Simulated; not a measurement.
# Si4Er2, PBE: a self-consistent calculation at fixed positions

Program: an electronic-structure code (development build), plane waves with its own PAW datasets. The cell is a known structure type with other elements put in, then strained and with its atoms displaced. It was generated, and needn't be a real material.

## Input

Lengths are in Å, energies in eV and positions fractional. Keys for the starting density, mixing and convergence are left out.

```yaml
crystal:
  lattice:
    - [-0.003881, 3.567699, 3.611689]
    - [3.912316, -0.072724, 3.680533]
    - [3.905972, 3.630199, -0.06638]
  atoms:
    - { symbol: Si, position: [0.656047, 0.634877, 0.584376] }
    - { symbol: Si, position: [0.136462, 0.600484, 0.640803] }
    - { symbol: Si, position: [0.649144, 0.594838, 0.124804] }
    - { symbol: Si, position: [0.620548, 0.107335, 0.620813] }
    - { symbol: Er, position: [0.994595, 0.997572, 0.00147] }
    - { symbol: Er, position: [0.25531, 0.262784, 0.240016] }
kpoints:
  mp_grid: { grid: [4, 4, 4], shift: [0.0, 0.5, 0.5] }
magnetization:
  spin_polarized: false
scf:
  occupations: { method: fermi_dirac }
  lower_state_search: "off"
hamiltonian:
  pseudopotentials: { kind: paw }
  xc: pbe
basis:
  ecutwfc: 420
```

## Result

- Free energy: -26717.8823 eV per cell, -4452.9804 eV per atom (its zero depends on the PAW datasets)
- Energy extrapolated to zero smearing: -26717.4213 eV per cell
- Valence electrons: 60
- k-points at the start of the run: 32
- Spin: not polarised

Electrons near each atom are the smooth valence density's integral over a sphere (radii in Å: Si 1.40, Er 1.40). The spheres may overlap, only waves up to 11 Å⁻¹ are summed, and the values aren't ionic charges.

| Atom | Electrons |
|---|---|
| Si 1 | 3.48 |
| Si 2 | 3.45 |
| Si 3 | 3.45 |
| Si 4 | 3.44 |
| Er 5 | 20.19 |
| Er 6 | 20.21 |

Long-wave Fourier components of the smooth valence density, as its integral over the cell times exp(-iG·r), in electrons:

| h k l | d, Å | Re | Im |
|---|---|---|---|
| 0 1 0 | 4.374 | 12.9 | -14.5 |
| 0 0 1 | 4.364 | 15.4 | -15.0 |
| 1 0 0 | 4.261 | 14.3 | -13.5 |
| 1 1 1 | 4.255 | 15.7 | 14.9 |
| 0 1 1 | 3.911 | -0.16 | 0.41 |
| 1 1 0 | 3.677 | -0.69 | 2.72 |
| 1 0 1 | 3.633 | 0.75 | -0.12 |
| 1 2 1 | 2.680 | 26.7 | -0.92 |
| 1 0 -1 | 2.678 | 26.7 | -0.93 |
| 1 -1 0 | 2.666 | 26.7 | 0.80 |
| 1 1 2 | 2.658 | 26.7 | 0.38 |
| 0 1 -1 | 2.634 | 26.2 | -1.82 |
| 2 1 1 | 2.538 | 25.5 | 0.10 |
| 0 2 1 | 2.339 | 13.7 | 12.8 |

This state isn't known to be the ground state.
